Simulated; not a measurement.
# Ba2Co2S4, PBE: a self-consistent calculation at fixed positions

Program: an electronic-structure code (development build), plane waves with its own PAW datasets. The cell matches entry 2020225 of the Crystallography Open Database, at 1.040 times its volume per atom.

## Input

Lengths are in Å, energies in eV and positions fractional. Keys for the starting density, mixing and convergence are left out.

```yaml
crystal:
  lattice:
    - [4.63059911, 0.0, 0.0]
    - [0.0, 9.0555064, 0.0]
    - [-4.59549978, 0.0, 4.63415566]
  atoms:
    - { symbol: Ba, position: [0.0, 0.1976, 0.25] }
    - { symbol: Ba, position: [0.0, 0.8024, 0.75] }
    - { symbol: Co, position: [0.0, 0.5938, 0.25] }
    - { symbol: Co, position: [0.0, 0.4062, 0.75] }
    - { symbol: S, position: [0.0, 0.849, 0.25] }
    - { symbol: S, position: [0.0, 0.151, 0.75] }
    - { symbol: S, position: [0.5, 0.5, 0.25] }
    - { symbol: S, position: [0.5, 0.5, 0.75] }
kpoints:
  mp_grid: { grid: [6, 2, 4], shift: [0.5, 0.0, 0.5] }
magnetization:
  spin_polarized: false
scf:
  occupations: { method: gaussian, width: 0.0275 }
  lower_state_search: "off"
hamiltonian:
  pseudopotentials: { kind: paw }
  xc: pbe
basis:
  ecutwfc: 420
```

## Result

- Free energy: -25768.0454 eV per cell, -3221.0057 eV per atom (its zero depends on the PAW datasets)
- Energy extrapolated to zero smearing: -25768.0421 eV per cell
- Valence electrons: 78
- k-points at the start of the run: 24
- Spin: not polarised

Electrons near each atom are the smooth valence density's integral over a sphere (radii in Å: Ba 1.40, Co 1.39, S 1.32). The spheres may overlap, only waves up to 11 Å⁻¹ are summed, and the values aren't ionic charges.

| Atom | Electrons |
|---|---|
| Ba 1 | 7.32 |
| Ba 2 | 7.32 |
| Co 3 | 16.49 |
| Co 4 | 16.49 |
| S 5 | 5.32 |
| S 6 | 5.32 |
| S 7 | 5.28 |
| S 8 | 5.28 |

Long-wave Fourier components of the smooth valence density, as its integral over the cell times exp(-iG·r), in electrons:

| h k l | d, Å | Re | Im |
|---|---|---|---|
| 0 1 0 | 9.056 | -26.1 | 0.00 |
| 0 2 0 | 4.528 | 7.53 | 0.00 |
| 0 1 1 | 4.125 | 12.3 | 0.00 |
| 0 1 -1 | 4.125 | -12.3 | 0.00 |
| 1 1 -1 | 4.123 | -12.3 | 0.00 |
| 1 -1 -1 | 4.123 | 12.3 | 0.00 |
| 1 0 0 | 3.288 | 34.4 | 0.00 |
| 1 0 -2 | 3.263 | -34.2 | 0.00 |
| 0 2 1 | 3.239 | -23.1 | 0.00 |
| 0 2 -1 | 3.239 | 23.1 | 0.00 |
| 1 2 -1 | 3.237 | 23.1 | 0.00 |
| 1 -2 -1 | 3.237 | -23.1 | 0.00 |
| 1 1 0 | 3.091 | -10.1 | 0.00 |
| 1 -1 0 | 3.091 | -10.1 | 0.00 |

This state isn't known to be the ground state.
